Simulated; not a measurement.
# DyCl2, LDA +U with spin-orbit coupling: a self-consistent calculation at fixed positions

Program: an electronic-structure code (development build), plane waves with its own PAW datasets. The cell is a known structure type with other elements put in, at an estimated volume. It was generated, and needn't be a real material.

## Input

Lengths are in Å, energies in eV and positions fractional. Keys for the starting density, mixing and convergence are left out.

```yaml
crystal:
  lattice:
    - [0.0, 3.32839146, 3.32839146]
    - [3.32839146, 0.0, 3.32839146]
    - [3.32839146, 3.32839146, 0.0]
  atoms:
    - { symbol: Dy, position: [0.0, 0.0, 0.0] }
    - { symbol: Cl, position: [0.25, 0.25, 0.25] }
    - { symbol: Cl, position: [0.75, 0.75, 0.75] }
kpoints:
  mp_grid: { grid: [5, 5, 5], shift: [0.0, 0.0, 0.0] }
magnetization:
  noncollinear: true
  spin_orbit: true
scf:
  occupations: { method: fermi_dirac, width: 0.0443 }
hamiltonian:
  pseudopotentials: { kind: paw_fr }
  xc: lda
  hubbard:
    projectors: all-electron-ortho-atomic
    sites: [{ species: Dy, l: f, u: 6.24, j: 0.88 }]
basis:
  ecutwfc: 420
```

## Result

- Free energy: -12494.7852 eV per cell, -4164.9284 eV per atom (its zero depends on the PAW datasets)
- Energy extrapolated to zero smearing: -12494.7852 eV per cell
- Valence electrons: 34
- k-points at the start of the run: 63 (the crystal's symmetry wasn't imposed)
- Spin: spinor wavefunctions, with every site's spin moment under 0.01 μB

Electrons near each atom are the smooth valence density's integral over a sphere (radii in Å: Dy 1.40, Cl 1.28). The spheres may overlap, only waves up to 11 Å⁻¹ are summed, and the values aren't ionic charges.

| Atom | Electrons |
|---|---|
| Dy 1 | 17.92 |
| Cl 2 | 6.25 |
| Cl 3 | 6.25 |

Eigenvalues of the Hubbard occupation matrices (spin and orbital together):

- Dy 1 4f: 0.00 0.00 0.00 0.00 0.99 0.99 0.99 0.99 1.00 1.00 1.00 1.00 1.00 1.00

Long-wave Fourier components of the smooth valence density, as the integral over the cell of the density times exp(-iG·r), in electrons:

| h k l | d, Å | Re | Im |
|---|---|---|---|
| 0 0 1 | 3.843 | 14.8 | 0.00 |
| 0 1 0 | 3.843 | 14.8 | 0.00 |
| 1 0 0 | 3.843 | 14.8 | 0.00 |
| 1 1 1 | 3.843 | 14.8 | 0.00 |
| 0 1 1 | 3.328 | 5.60 | 0.00 |
| 1 0 1 | 3.328 | 5.60 | 0.00 |
| 1 1 0 | 3.328 | 5.60 | 0.00 |
| 1 2 1 | 2.353 | 15.1 | 0.00 |
| 2 1 1 | 2.353 | 15.0 | 0.00 |
| 0 1 -1 | 2.353 | 15.1 | 0.00 |
| 1 0 -1 | 2.353 | 15.0 | 0.00 |
| 1 1 2 | 2.353 | 15.0 | 0.00 |
| 1 -1 0 | 2.353 | 15.1 | 0.00 |
| 0 1 2 | 2.007 | 8.82 | 0.00 |

A later search on this cell and these settings reached a lower state, so the state above isn't the ground state. An open f shell has many self-consistent states, and a run often ends in a higher one.
